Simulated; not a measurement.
# In4Ca2As4, a composed functional: a self-consistent calculation at fixed positions

Program: an electronic-structure code (development build), plane waves with its own PAW datasets. The cell is a crystal's, with a point defect. It was generated, and needn't be a real material.

## Input

Lengths are in Å, energies in eV and positions fractional. Keys for the starting density, mixing and convergence are left out.

```yaml
crystal:
  lattice:
    - [4.253867, 0.034162, -0.001782]
    - [-2.097349, 3.5882, 0.039151]
    - [-0.007615, 0.188786, 17.676042]
  atoms:
    - { symbol: In, position: [0.343482, 0.651805, 0.16448] }
    - { symbol: In, position: [0.71713, 0.376713, 0.671953] }
    - { symbol: Ca, position: [0.310434, 0.660921, 0.326063] }
    - { symbol: In, position: [0.660157, 0.339242, 0.829609] }
    - { symbol: As, position: [0.306707, 0.653209, 0.610412] }
    - { symbol: As, position: [0.661611, 0.302133, 0.085212] }
    - { symbol: As, position: [0.314318, 0.701358, 0.903921] }
    - { symbol: As, position: [0.657077, 0.35684, 0.403042] }
    - { symbol: In, position: [0.976581, 0.954752, 0.006717] }
    - { symbol: Ca, position: [0.010625, 0.982934, 0.508923] }
kpoints:
  mp_grid: { grid: [3, 3, 1], shift: [0, 0, 0] }
magnetization:
  spin_polarized: false
scf:
  occupations: { method: fermi_dirac, width: 0.0776 }
hamiltonian:
  pseudopotentials: { kind: paw }
  xc:
    exchange: pbe
    correlation: pbe
    exx: { coeff: 0.219, omega: 0.186 }
basis:
  ecutwfc: 420
```

## Result

The hybrid ran on the mesh above. Its free energy and density were then corrected to a 5×5×1 mesh, by adding the change that a PBE run showed between the two meshes.

- Free energy: -45472.2987 eV per cell, -4547.2299 eV per atom (its zero depends on the PAW datasets)
- Valence electrons: 132
- k-points at the start of the run: 5
- Spin: not polarised

Electrons near each atom are the smooth valence density's integral over a sphere (radii in Å: In 1.40, Ca 1.40, As 1.40). The spheres may overlap, only waves up to 11 Å⁻¹ are summed, and the values aren't ionic charges.

| Atom | Electrons |
|---|---|
| In 1 | 11.45 |
| In 2 | 11.52 |
| Ca 3 | 8.54 |
| In 4 | 11.42 |
| As 5 | 14.24 |
| As 6 | 14.11 |
| As 7 | 14.05 |
| As 8 | 14.18 |
| In 9 | 11.34 |
| Ca 10 | 8.40 |

Long-wave Fourier components of the smooth valence density, as the integral over the cell of the density times exp(-iG·r), in electrons:

| h k l | d, Å | Re | Im |
|---|---|---|---|
| 0 0 1 | 17.673 | 6.47 | 4.66 |
| 0 0 2 | 8.836 | 16.3 | -4.68 |
| 0 0 3 | 5.891 | 6.22 | -3.07 |
| 0 0 4 | 4.418 | -35.7 | -0.09 |
| 1 0 0 | 3.690 | -19.6 | 1.53 |
| 1 -1 0 | 3.638 | -26.3 | -7.13 |
| 1 0 1 | 3.619 | -3.61 | 2.56 |
| 1 0 -1 | 3.605 | 1.27 | -1.78 |
| 0 1 0 | 3.604 | -25.2 | 2.65 |
| 1 -1 -1 | 3.571 | -6.70 | 6.28 |
| 1 -1 1 | 3.555 | 1.70 | -3.04 |
| 0 1 1 | 3.546 | 6.70 | -0.28 |
| 0 0 5 | 3.535 | 2.31 | -9.30 |
| 0 1 -1 | 3.517 | 6.23 | 4.23 |

This state isn't known to be the ground state.
